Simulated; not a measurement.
# Ni2S8Lu4, revPBE: a self-consistent calculation at fixed positions

Program: an electronic-structure code (development build), plane waves with its own PAW datasets. The cell is a known structure type with other elements put in, then strained and with its atoms displaced. It was generated, and needn't be a real material.

## Input

Lengths are in Å, energies in eV and positions fractional. Keys for the starting density, mixing and convergence are left out.

```yaml
crystal:
  lattice:
    - [0.003692, 5.305275, 5.280216]
    - [5.18255, 0.066395, 5.217513]
    - [5.218885, 5.278907, 0.03006]
  atoms:
    - { symbol: Ni, position: [0.002392, 0.991135, 0.004157] }
    - { symbol: Ni, position: [0.236833, 0.253671, 0.260126] }
    - { symbol: S, position: [0.380744, 0.368123, 0.381551] }
    - { symbol: S, position: [0.374958, 0.875263, 0.880426] }
    - { symbol: S, position: [0.383191, 0.385865, 0.87197] }
    - { symbol: S, position: [0.860725, 0.397633, 0.876769] }
    - { symbol: S, position: [0.878218, 0.364732, 0.379856] }
    - { symbol: S, position: [0.874966, 0.875668, 0.87533] }
    - { symbol: S, position: [0.36915, 0.878643, 0.367051] }
    - { symbol: S, position: [0.879425, 0.879684, 0.364861] }
    - { symbol: Lu, position: [0.618653, 0.626653, 0.633839] }
    - { symbol: Lu, position: [0.131373, 0.62807, 0.619867] }
    - { symbol: Lu, position: [0.620082, 0.633009, 0.124238] }
    - { symbol: Lu, position: [0.623762, 0.124912, 0.613172] }
kpoints:
  mp_grid: { grid: [3, 3, 3], shift: [0.0, 0.0, 0.5] }
magnetization:
  spin_polarized: false
scf:
  occupations: { method: cold, width: 0.1146 }
  lower_state_search: "off"
hamiltonian:
  pseudopotentials: { kind: paw }
  xc: revpbe
basis:
  ecutwfc: 420
```

## Result

- Free energy: -77905.6309 eV per cell, -5564.6879 eV per atom (its zero depends on the PAW datasets)
- Energy extrapolated to zero smearing: -77905.6317 eV per cell
- Valence electrons: 184
- k-points at the start of the run: 14
- Spin: not polarised

Electrons near each atom are the smooth valence density's integral over a sphere (radii in Å: Ni 1.38, S 1.32, Lu 1.40). The spheres may overlap, only waves up to 11 Å⁻¹ are summed, and the values aren't ionic charges.

| Atom | Electrons |
|---|---|
| Ni 1 | 17.62 |
| Ni 2 | 17.64 |
| S 3 | 5.53 |
| S 4 | 5.53 |
| S 5 | 5.48 |
| S 6 | 5.51 |
| S 7 | 5.51 |
| S 8 | 5.48 |
| S 9 | 5.53 |
| S 10 | 5.53 |
| Lu 11 | 23.06 |
| Lu 12 | 23.04 |
| Lu 13 | 23.11 |
| Lu 14 | 23.08 |

Long-wave Fourier components of the smooth valence density, as its integral over the cell times exp(-iG·r), in electrons:

| h k l | d, Å | Re | Im |
|---|---|---|---|
| 1 1 1 | 6.077 | -14.1 | -16.0 |
| 1 0 0 | 6.072 | -15.7 | 13.2 |
| 0 0 1 | 6.032 | -16.3 | 13.5 |
| 0 1 0 | 5.976 | -14.1 | 17.2 |
| 1 0 1 | 5.258 | 0.03 | -0.94 |
| 1 1 0 | 5.233 | 2.18 | -0.36 |
| 0 1 1 | 5.199 | -2.35 | 1.90 |
| 2 1 1 | 3.743 | 29.4 | 4.53 |
| 1 1 2 | 3.711 | 29.2 | 3.86 |
| 1 0 -1 | 3.700 | 29.2 | 4.55 |
| 1 -1 0 | 3.683 | 29.2 | 2.34 |
| 0 1 -1 | 3.677 | 29.3 | 6.31 |
| 1 2 1 | 3.676 | 29.3 | -2.31 |
| 2 1 2 | 3.187 | 37.4 | -43.1 |

This state isn't known to be the ground state.
